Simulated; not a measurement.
# Br2F6Rb2Rh2, r2SCAN: a self-consistent calculation at fixed positions

Program: an electronic-structure code (development build), plane waves with its own PAW datasets. The cell is a known structure type with other elements put in, then strained and with its atoms displaced. It was generated, and needn't be a real material.

## Input

Lengths are in Å, energies in eV and positions fractional. Keys for the starting density, mixing and convergence are left out.

```yaml
crystal:
  lattice:
    - [7.224201, 0.049503, -0.07827]
    - [-0.956678, 4.058755, -0.034967]
    - [-2.941672, -2.371554, 7.741793]
  atoms:
    - { symbol: Br, position: [0.776478, 0.466492, 0.083569] }
    - { symbol: Br, position: [0.238427, 0.55622, 0.926553] }
    - { symbol: F, position: [0.433955, 0.392908, 0.318373] }
    - { symbol: F, position: [0.554908, 0.59195, 0.67209] }
    - { symbol: Rb, position: [0.685499, 0.003934, 0.343026] }
    - { symbol: Rb, position: [0.31294, 0.999971, 0.656348] }
    - { symbol: Rh, position: [0.150296, 0.295829, 0.211405] }
    - { symbol: Rh, position: [0.849387, 0.689008, 0.783767] }
    - { symbol: F, position: [0.131072, 0.305431, 0.416203] }
    - { symbol: F, position: [0.869774, 0.67393, 0.583545] }
    - { symbol: F, position: [0.247256, 0.76838, 0.300202] }
    - { symbol: F, position: [0.753608, 0.23704, 0.707071] }
kpoints:
  mp_grid: { grid: [3, 5, 3], shift: [0.5, 0.5, 0.0] }
magnetization:
  spin_polarized: false
scf:
  occupations: { method: fermi_dirac }
  lower_state_search: "off"
hamiltonian:
  pseudopotentials: { kind: paw }
  xc: r2scan
basis:
  ecutwfc: 500
```

## Result

- Free energy: -29831.6932 eV per cell, -2485.9744 eV per atom (its zero depends on the PAW datasets)
- Energy extrapolated to zero smearing: -29831.6929 eV per cell
- Valence electrons: 108
- k-points at the start of the run: 23
- Spin: not polarised

Electrons near each atom are the smooth valence density's integral over a sphere (radii in Å: Br 1.40, F 0.96, Rb 1.40, Rh 1.40). The spheres may overlap, only waves up to 11 Å⁻¹ are summed, and the values aren't ionic charges.

| Atom | Electrons |
|---|---|
| Br 1 | 6.05 |
| Br 2 | 6.04 |
| F 3 | 6.77 |
| F 4 | 6.74 |
| Rb 5 | 7.50 |
| Rb 6 | 7.50 |
| Rh 7 | 16.74 |
| Rh 8 | 16.93 |
| F 9 | 6.78 |
| F 10 | 6.81 |
| F 11 | 6.75 |
| F 12 | 6.82 |

Long-wave Fourier components of the smooth valence density, as its integral over the cell times exp(-iG·r), in electrons:

| h k l | d, Å | Re | Im |
|---|---|---|---|
| 0 0 1 | 7.683 | -12.5 | -0.36 |
| 1 0 0 | 6.407 | 10.1 | -0.55 |
| 1 0 -1 | 6.398 | 35.0 | 0.00 |
| 1 0 1 | 4.146 | -23.2 | -0.21 |
| 1 0 -2 | 4.139 | -6.94 | -0.35 |
| 0 1 -1 | 3.977 | 17.9 | 1.77 |
| 1 -1 0 | 3.914 | 11.1 | -1.48 |
| 0 1 0 | 3.875 | -18.7 | -0.75 |
| 0 0 2 | 3.841 | -33.3 | -0.94 |
| 1 -1 1 | 3.562 | 21.8 | -0.70 |
| 2 0 -1 | 3.522 | 22.1 | -0.15 |
| 1 -1 -1 | 3.417 | -27.3 | 1.81 |
| 0 1 -2 | 3.266 | 4.56 | -0.24 |
| 1 1 -1 | 3.221 | -2.46 | -0.15 |

This state isn't known to be the ground state.
